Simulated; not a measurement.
# Zn4Sr2, a composed functional: a self-consistent calculation at fixed positions

Program: an electronic-structure code (development build), plane waves with its own PAW datasets. The cell is a crystal's, with a point defect. It was generated, and needn't be a real material.

## Input

Lengths are in Å, energies in eV and positions fractional. Keys for the starting density, mixing and convergence are left out.

```yaml
crystal:
  lattice:
    - [-2.399431, 3.893776, 3.930789]
    - [4.781709, -0.051461, 0.040815]
    - [2.315493, 3.925044, -4.013254]
  atoms:
    - { symbol: Zn, position: [0.35187, 0.071786, 0.222991] }
    - { symbol: Sr, position: [0.737488, 0.95639, 0.820087] }
    - { symbol: Zn, position: [0.239544, 0.318734, 0.577545] }
    - { symbol: Zn, position: [0.918621, 0.39947, 0.239034] }
    - { symbol: Sr, position: [0.764411, 0.71256, 0.380018] }
    - { symbol: Zn, position: [0.093513, 0.668659, 0.79279] }
kpoints:
  mp_grid: { grid: [3, 4, 3], shift: [0.0, 0.5, 0.5] }
magnetization:
  spin_polarized: false
scf:
  occupations: { method: fermi_dirac }
  lower_state_search: "off"
hamiltonian:
  pseudopotentials: { kind: paw }
  xc: { exchange: pbe, correlation: pbe }
basis:
  ecutwfc: 420
```

## Result

- Free energy: -20362.9218 eV per cell, -3393.8203 eV per atom (its zero depends on the PAW datasets)
- Energy extrapolated to zero smearing: -20362.8676 eV per cell
- Valence electrons: 68
- k-points at the start of the run: 18
- Spin: not polarised

Electrons near each atom are the smooth valence density's integral over a sphere (radii in Å: Zn 1.40, Sr 1.40). The spheres may overlap, only waves up to 11 Å⁻¹ are summed, and the values aren't ionic charges.

| Atom | Electrons |
|---|---|
| Zn 1 | 10.92 |
| Sr 2 | 8.08 |
| Zn 3 | 11.10 |
| Zn 4 | 11.32 |
| Sr 5 | 8.25 |
| Zn 6 | 11.13 |

Long-wave Fourier components of the smooth valence density, as its integral over the cell times exp(-iG·r), in electrons:

| h k l | d, Å | Re | Im |
|---|---|---|---|
| 0 0 1 | 5.643 | -6.44 | -4.23 |
| 1 0 0 | 5.528 | 12.6 | -4.81 |
| 0 1 0 | 4.131 | -3.45 | -2.67 |
| 1 -1 0 | 4.117 | -4.50 | -4.17 |
| 1 -1 -1 | 4.072 | -1.58 | -7.05 |
| 0 1 1 | 4.040 | -4.50 | 4.31 |
| 1 0 -1 | 3.991 | -4.86 | -0.30 |
| 1 0 1 | 3.908 | 5.97 | 8.73 |
| 0 1 -1 | 2.902 | 15.3 | 6.61 |
| 1 -1 1 | 2.881 | -21.8 | 0.97 |
| 1 1 0 | 2.844 | -23.3 | 3.29 |
| 1 -1 -2 | 2.835 | 18.7 | 12.5 |
| 2 -1 -1 | 2.830 | -17.8 | 2.36 |
| 2 -1 0 | 2.830 | -19.2 | 1.25 |

This state isn't known to be the ground state.
